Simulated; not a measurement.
# Cd2O2Cl2H2, PBE: a self-consistent calculation at fixed positions

Program: an electronic-structure code (development build), plane waves with its own PAW datasets. The cell is strained, with displaced atoms. It was generated, and needn't be a real material.

## Input

Lengths are in Å, energies in eV and positions fractional. Keys for the starting density, mixing and convergence are left out.

```yaml
crystal:
  lattice:
    - [3.867925, 0.050768, 0.006593]
    - [-1.889997, 2.856878, -0.018883]
    - [0.018405, -0.050243, 10.113055]
  atoms:
    - { symbol: Cd, position: [0.336152, 0.67277, 0.008271] }
    - { symbol: Cd, position: [0.654243, 0.306897, 0.510126] }
    - { symbol: O, position: [0.015144, 0.972636, 0.081609] }
    - { symbol: O, position: [0.986087, 0.017031, 0.594932] }
    - { symbol: Cl, position: [0.30223, 0.640669, 0.344382] }
    - { symbol: Cl, position: [0.639226, 0.325045, 0.835819] }
    - { symbol: H, position: [0.001706, 0.992282, 0.172961] }
    - { symbol: H, position: [0.985237, 0.995433, 0.668417] }
kpoints:
  mp_grid: { grid: [6, 6, 2], shift: [0.5, 0.5, 0.0] }
magnetization:
  spin_polarized: false
scf:
  occupations: { method: fermi_dirac }
  lower_state_search: "off"
hamiltonian:
  pseudopotentials: { kind: paw }
  xc: pbe
basis:
  ecutwfc: 420
```

## Result

- Free energy: -19835.5704 eV per cell, -2479.4463 eV per atom (its zero depends on the PAW datasets)
- Energy extrapolated to zero smearing: -19835.5704 eV per cell
- Valence electrons: 68
- k-points at the start of the run: 36
- Spin: not polarised

Electrons near each atom are the smooth valence density's integral over a sphere (radii in Å: Cd 1.40, O 0.95, Cl 1.28, H 0.66). The spheres may overlap, only waves up to 11 Å⁻¹ are summed, and the values aren't ionic charges.

| Atom | Electrons |
|---|---|
| Cd 1 | 18.76 |
| Cd 2 | 18.71 |
| O 3 | 5.90 |
| O 4 | 6.07 |
| Cl 5 | 6.26 |
| Cl 6 | 6.25 |
| H 7 | 1.16 |
| H 8 | 1.84 |

Long-wave Fourier components of the smooth valence density, as its integral over the cell times exp(-iG·r), in electrons:

| h k l | d, Å | Re | Im |
|---|---|---|---|
| 0 0 1 | 10.113 | -0.05 | 0.85 |
| 0 0 2 | 5.056 | 33.1 | -4.91 |
| 0 0 3 | 3.371 | 1.22 | -0.19 |
| 1 0 0 | 3.254 | -8.52 | -1.17 |
| 1 -1 0 | 3.170 | -8.49 | -0.08 |
| 1 0 -1 | 3.100 | 7.41 | -19.5 |
| 1 0 1 | 3.095 | -6.85 | -21.2 |
| 1 -1 1 | 3.032 | 6.66 | 18.0 |
| 1 -1 -1 | 3.017 | -4.28 | 16.8 |
| 0 1 0 | 2.881 | -4.57 | -0.76 |
| 0 1 -1 | 2.779 | -7.39 | 20.6 |
| 0 1 1 | 2.763 | 5.31 | 22.2 |
| 1 0 -2 | 2.740 | -9.85 | 8.96 |
| 1 0 2 | 2.733 | -8.15 | -10.0 |

This state isn't known to be the ground state.
